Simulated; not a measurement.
# O12La12S6, r2SCAN: a self-consistent calculation at fixed positions

Program: an electronic-structure code (development build), plane waves with its own PAW datasets. The cell is a slab in vacuum. It was generated, and needn't be a real material.

## Input

Lengths are in Å, energies in eV and positions fractional. Keys for the starting density, mixing and convergence are left out.

```yaml
crystal:
  lattice:
    - [6.992878, 0.0, 0.0]
    - [0.043526, 4.021606, 0.0]
    - [0.0, 0.0, 36.67171844]
  atoms:
    - { symbol: O, position: [0.638688, 0.571886, 0.23385124] }
    - { symbol: O, position: [0.632063, 0.105156, 0.32559749] }
    - { symbol: O, position: [0.623647, 0.557739, 0.42251612] }
    - { symbol: O, position: [0.655233, 0.06226, 0.51884474] }
    - { symbol: O, position: [0.637603, 0.504746, 0.60976373] }
    - { symbol: O, position: [0.639153, 0.011741, 0.70926933] }
    - { symbol: O, position: [0.369515, 0.068789, 0.26298417] }
    - { symbol: O, position: [0.377574, 0.582528, 0.36010288] }
    - { symbol: O, position: [0.386208, 0.077935, 0.45083681] }
    - { symbol: O, position: [0.375618, 0.536039, 0.55045392] }
    - { symbol: O, position: [0.38438, 0.046073, 0.64184269] }
    - { symbol: O, position: [0.380177, 0.52967, 0.73937029] }
    - { symbol: La, position: [0.271394, 0.575593, 0.23178625] }
    - { symbol: La, position: [0.26413, 0.093321, 0.32339963] }
    - { symbol: La, position: [0.284547, 0.569236, 0.4240789] }
    - { symbol: La, position: [0.28394, 0.029891, 0.51549852] }
    - { symbol: La, position: [0.265931, 0.509776, 0.61075075] }
    - { symbol: La, position: [0.304548, 0.001481, 0.70772869] }
    - { symbol: La, position: [0.724782, 0.103001, 0.26219487] }
    - { symbol: La, position: [0.711217, 0.551281, 0.35672423] }
    - { symbol: La, position: [0.716246, 0.053755, 0.4536128] }
    - { symbol: La, position: [0.73411, 0.571999, 0.54517636] }
    - { symbol: La, position: [0.73354, 0.009368, 0.64023246] }
    - { symbol: La, position: [0.752397, 0.511892, 0.7371234] }
    - { symbol: S, position: [0.998749, 0.559016, 0.29347662] }
    - { symbol: S, position: [0.991375, 0.051444, 0.38809061] }
    - { symbol: S, position: [0.007958, 0.528842, 0.4851769] }
    - { symbol: S, position: [0.006182, 0.038425, 0.57572813] }
    - { symbol: S, position: [0.987973, 0.5449, 0.67663675] }
    - { symbol: S, position: [0.01766, 0.976466, 0.76821375] }
kpoints:
  mp_grid: { grid: [3, 5, 1], shift: [0.0, 0.5, 0.0] }
magnetization:
  spin_polarized: false
scf:
  occupations: { method: fermi_dirac }
  lower_state_search: "off"
hamiltonian:
  pseudopotentials: { kind: paw }
  xc: r2scan
efield:
  axis: 3
  dipole_correction: true
basis:
  ecutwfc: 500
```

## Result

- Free energy: -87497.3542 eV per cell, -2916.5785 eV per atom (its zero depends on the PAW datasets)
- Energy extrapolated to zero smearing: -87497.2185 eV per cell
- Valence electrons: 240
- k-points at the start of the run: 8
- Spin: not polarised

Electrons near each atom are the smooth valence density's integral over a sphere (radii in Å: O 0.95, La 1.40, S 1.32). The spheres may overlap, only waves up to 11 Å⁻¹ are summed, and the values aren't ionic charges.

| Atom | Electrons |
|---|---|
| O 1 | 5.65 |
| O 2 | 5.73 |
| O 3 | 5.72 |
| O 4 | 5.74 |
| O 5 | 5.69 |
| O 6 | 5.70 |
| O 7 | 5.71 |
| O 8 | 5.69 |
| O 9 | 5.76 |
| O 10 | 5.69 |
| O 11 | 5.69 |
| O 12 | 5.59 |
| La 13 | 8.13 |
| La 14 | 8.18 |
| La 15 | 8.26 |
| La 16 | 8.17 |
| La 17 | 8.20 |
| La 18 | 8.25 |
| La 19 | 8.27 |
| La 20 | 8.29 |
| La 21 | 8.26 |
| La 22 | 8.29 |
| La 23 | 8.20 |
| La 24 | 8.19 |
| S 25 | 5.47 |
| S 26 | 5.40 |
| S 27 | 5.46 |
| S 28 | 5.47 |
| S 29 | 5.45 |
| S 30 | 5.14 |

Long-wave Fourier components of the smooth valence density, as its integral over the cell times exp(-iG·r), in electrons:

| h k l | d, Å | Re | Im |
|---|---|---|---|
| 0 0 1 | 36.672 | -131 | -7.02 |
| 0 0 2 | 18.336 | -27.9 | -2.82 |
| 0 0 3 | 12.224 | 32.9 | 6.48 |
| 0 0 4 | 9.168 | 28.2 | 3.76 |
| 0 0 5 | 7.334 | -12.9 | -2.53 |
| 1 0 0 | 6.992 | -32.5 | 2.65 |
| 1 0 1 | 6.869 | 15.8 | 5.30 |
| 1 0 -1 | 6.869 | 21.8 | -9.82 |
| 1 0 2 | 6.534 | 2.94 | 0.93 |
| 1 0 -2 | 6.534 | 2.99 | -0.92 |
| 0 0 6 | 6.112 | -24.3 | -7.00 |
| 1 0 3 | 6.070 | -4.39 | -1.61 |
| 1 0 -3 | 6.070 | -7.55 | 4.82 |
| 1 0 4 | 5.560 | -1.50 | -6.79 |

This state isn't known to be the ground state.
